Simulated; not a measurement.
# Ni2F6Tl2, r2SCAN: a self-consistent calculation at fixed positions

Program: an electronic-structure code (development build), plane waves with its own PAW datasets. The cell is a known structure type with other elements put in, at an estimated volume. It was generated, and needn't be a real material.

## Input

Lengths are in Å, energies in eV and positions fractional. Keys for the starting density, mixing and convergence are left out.

```yaml
crystal:
  lattice:
    - [0.0, 3.9508439, 3.9508439]
    - [3.9508439, 0.0, 3.9508439]
    - [3.9508439, 3.9508439, 0.0]
  atoms:
    - { symbol: Ni, position: [0.0, 0.0, 0.0], spin: 2.0 }
    - { symbol: Ni, position: [0.5, 0.5, 0.5], spin: -2.0 }
    - { symbol: F, position: [0.75, 0.25, 0.25] }
    - { symbol: F, position: [0.25, 0.75, 0.75] }
    - { symbol: F, position: [0.25, 0.75, 0.25] }
    - { symbol: F, position: [0.75, 0.25, 0.75] }
    - { symbol: F, position: [0.25, 0.25, 0.75] }
    - { symbol: F, position: [0.75, 0.75, 0.25] }
    - { symbol: Tl, position: [0.25, 0.25, 0.25] }
    - { symbol: Tl, position: [0.75, 0.75, 0.75] }
kpoints:
  mp_grid: { grid: [4, 4, 4], shift: [0.0, 0.0, 0.0] }
magnetization:
  spin_polarized: true
scf:
  occupations: { method: fermi_dirac }
hamiltonian:
  pseudopotentials: { kind: paw }
  xc: r2scan
basis:
  ecutwfc: 500
```

## Result

- Free energy: -39469.9085 eV per cell, -3946.9909 eV per atom (its zero depends on the PAW datasets)
- Energy extrapolated to zero smearing: -39469.9085 eV per cell
- Valence electrons: 104
- k-points at the start of the run: 8
- Spin: collinear
- Total spin moment of the cell: about 0.0 μB

Electrons near each atom are the smooth valence density's integral over a sphere (radii in Å: Ni 1.38, F 0.96, Tl 1.40). The spheres may overlap, only waves up to 11 Å⁻¹ are summed, and the values aren't ionic charges. The spin moments are the program's own, from other spheres that don't overlap.

| Atom | Electrons | Spin moment, μB |
|---|---|---|
| Ni 1 | 17.78 | 1.67 |
| Ni 2 | 17.78 | -1.67 |
| F 3 | 6.77 | 0.00 |
| F 4 | 6.77 | 0.00 |
| F 5 | 6.77 | 0.00 |
| F 6 | 6.77 | 0.00 |
| F 7 | 6.77 | 0.00 |
| F 8 | 6.77 | 0.00 |
| Tl 9 | 11.19 | 0.00 |
| Tl 10 | 11.19 | 0.00 |

Long-wave Fourier components of the smooth valence density, as its integral over the cell times exp(-iG·r), in electrons:

| h k l | d, Å | Re | Im |
|---|---|---|---|
| 0 1 1 | 3.951 | 24.4 | 0.00 |
| 1 0 1 | 3.951 | 24.4 | 0.00 |
| 1 1 0 | 3.951 | 24.4 | 0.00 |
| 0 1 -1 | 2.794 | 28.2 | 0.00 |
| 1 0 -1 | 2.794 | 28.2 | 0.00 |
| 1 1 2 | 2.794 | 28.2 | 0.00 |
| 1 2 1 | 2.794 | 28.2 | 0.00 |
| 1 -1 0 | 2.794 | 28.2 | 0.00 |
| 2 1 1 | 2.794 | 28.2 | 0.00 |
| 0 0 2 | 2.281 | -14.0 | 0.00 |
| 0 2 0 | 2.281 | -14.0 | 0.00 |
| 2 0 0 | 2.281 | -14.0 | 0.00 |
| 2 2 2 | 2.281 | -14.0 | 0.00 |
| 0 2 2 | 1.975 | 52.1 | 0.00 |

This state isn't known to be the ground state.
